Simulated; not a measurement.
# Ru2Sn7GaMg2, PBE: a self-consistent calculation at fixed positions

Program: an electronic-structure code (development build), plane waves with its own PAW datasets. The cell is a crystal's, with a point defect. It was generated, and needn't be a real material.

## Input

Lengths are in Å, energies in eV and positions fractional. Keys for the starting density, mixing and convergence are left out.

```yaml
crystal:
  lattice:
    - [0.005723, 6.796743, -0.001194]
    - [6.812474, 0.005723, 0.005331]
    - [3.404681, 3.402222, -5.635608]
  atoms:
    - { symbol: Ru, position: [0.250188, 0.245807, 0.500588] }
    - { symbol: Ru, position: [0.750247, 0.757845, 0.494133] }
    - { symbol: Sn, position: [0.706929, 0.508275, 0.286391] }
    - { symbol: Sn, position: [0.516687, 0.013881, 0.284018] }
    - { symbol: Sn, position: [0.013423, 0.20325, 0.277376] }
    - { symbol: Sn, position: [0.211034, 0.703566, 0.275524] }
    - { symbol: Ga, position: [0.792009, 0.302271, 0.721419] }
    - { symbol: Sn, position: [0.977099, 0.789677, 0.726039] }
    - { symbol: Sn, position: [0.473768, 0.97889, 0.722606] }
    - { symbol: Sn, position: [0.285568, 0.482004, 0.734843] }
    - { symbol: Mg, position: [0.001033, 0.992811, 0.998457] }
    - { symbol: Mg, position: [0.501493, 0.502227, 0.996198] }
kpoints:
  mp_grid: { grid: [3, 3, 3], shift: [0.5, 0.0, 0.0] }
magnetization:
  spin_polarized: false
scf:
  occupations: { method: fermi_dirac }
  lower_state_search: "off"
hamiltonian:
  pseudopotentials: { kind: paw }
  xc: pbe
basis:
  ecutwfc: 420
```

## Result

- Free energy: -61559.7348 eV per cell, -5129.9779 eV per atom (its zero depends on the PAW datasets)
- Energy extrapolated to zero smearing: -61559.6968 eV per cell
- Valence electrons: 163
- k-points at the start of the run: 14
- Spin: not polarised

Electrons near each atom are the smooth valence density's integral over a sphere (radii in Å: Ru 1.40, Sn 1.40, Ga 1.40, Mg 1.40). The spheres may overlap, only waves up to 11 Å⁻¹ are summed, and the values aren't ionic charges.

| Atom | Electrons |
|---|---|
| Ru 1 | 15.08 |
| Ru 2 | 15.11 |
| Sn 3 | 12.28 |
| Sn 4 | 12.30 |
| Sn 5 | 12.28 |
| Sn 6 | 12.26 |
| Ga 7 | 11.79 |
| Sn 8 | 12.28 |
| Sn 9 | 12.29 |
| Sn 10 | 12.26 |
| Mg 11 | 9.04 |
| Mg 12 | 9.03 |

Long-wave Fourier components of the smooth valence density, as its integral over the cell times exp(-iG·r), in electrons:

| h k l | d, Å | Re | Im |
|---|---|---|---|
| 0 1 0 | 5.835 | 0.21 | 0.81 |
| 0 1 1 | 5.827 | -2.14 | -0.26 |
| 1 0 1 | 5.822 | 1.94 | -1.17 |
| 1 0 0 | 5.820 | 0.17 | -0.38 |
| 0 0 1 | 5.638 | -26.0 | 0.00 |
| 1 1 1 | 4.816 | 16.8 | 0.07 |
| 1 -1 0 | 4.808 | 14.3 | -0.47 |
| 1 1 0 | 3.663 | -3.20 | -0.96 |
| 1 -1 1 | 3.660 | -1.29 | 0.12 |
| 1 1 2 | 3.660 | -4.91 | 0.49 |
| 1 -1 -1 | 3.656 | -3.74 | 0.79 |
| 0 2 1 | 3.406 | 8.70 | -0.16 |
| 2 0 1 | 3.398 | 9.66 | -0.79 |
| 0 1 -1 | 3.293 | -1.57 | 1.96 |

This state isn't known to be the ground state.
